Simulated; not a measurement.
# AuGe, a composed functional: a self-consistent calculation at fixed positions

Program: an electronic-structure code (development build), plane waves with its own PAW datasets. The system is an isolated atom, molecule or cluster in a periodic box.

## Input

Lengths are in Å, energies in eV and positions fractional. Keys for the starting density, mixing and convergence are left out.

```yaml
crystal:
  lattice:
    - [10.367008, 0.0, 0.0]
    - [0.0, 10.367008, 0.0]
    - [0.0, 0.0, 10.367008]
  atoms:
    - { symbol: Au, position: [0.5, 0.5, 0.360159025], spin: 1.0 }
    - { symbol: Ge, position: [0.5, 0.5, 0.639840975], spin: -2.0 }
kpoints:
  mp_grid: { grid: [1, 1, 1], shift: [0.0, 0.0, 0.0] }
magnetization:
  spin_polarized: true
scf:
  occupations: { method: fermi_dirac, width: 0.0213 }
hamiltonian:
  pseudopotentials: { kind: paw }
  xc: { exchange: rpw86, correlation: pbe }
basis:
  ecutwfc: 420
```

## Result

- Free energy: -17551.5078 eV per cell, -8775.7539 eV per atom (its zero depends on the PAW datasets)
- Energy extrapolated to zero smearing: -17551.4931 eV per cell
- Valence electrons: 33
- k-points at the start of the run: 1
- Spin: collinear
- Total spin moment of the cell: about -1.0 μB

Electrons near each atom are the smooth valence density's integral over a sphere (radii in Å: Au 1.40, Ge 1.40). The spheres may overlap, only waves up to 11 Å⁻¹ are summed, and the values aren't ionic charges. The spin moments are the program's own, from other spheres that don't overlap.

| Atom | Electrons | Spin moment, μB |
|---|---|---|
| Au 1 | 17.59 | 0.01 |
| Ge 2 | 12.29 | -0.47 |

Long-wave Fourier components of the smooth valence density, as its integral over the cell times exp(-iG·r), in electrons:

| h k l | d, Å | Re | Im |
|---|---|---|---|
| 0 0 1 | 10.367 | -20.2 | -3.92 |
| 0 1 0 | 10.367 | -31.6 | 0.00 |
| 1 0 0 | 10.367 | -31.6 | 0.00 |
| 0 1 1 | 7.331 | 19.4 | 3.65 |
| 0 1 -1 | 7.331 | 19.4 | -3.65 |
| 1 0 1 | 7.331 | 19.4 | 3.65 |
| 1 0 -1 | 7.331 | 19.4 | -3.65 |
| 1 1 0 | 7.331 | 30.2 | 0.00 |
| 1 -1 0 | 7.331 | 30.2 | 0.00 |
| 1 1 1 | 5.985 | -18.6 | -3.39 |
| 1 1 -1 | 5.985 | -18.6 | 3.39 |
| 1 -1 1 | 5.985 | -18.6 | -3.39 |
| 1 -1 -1 | 5.985 | -18.6 | 3.39 |
| 0 0 2 | 5.184 | -5.03 | 4.26 |

This state isn't known to be the ground state.
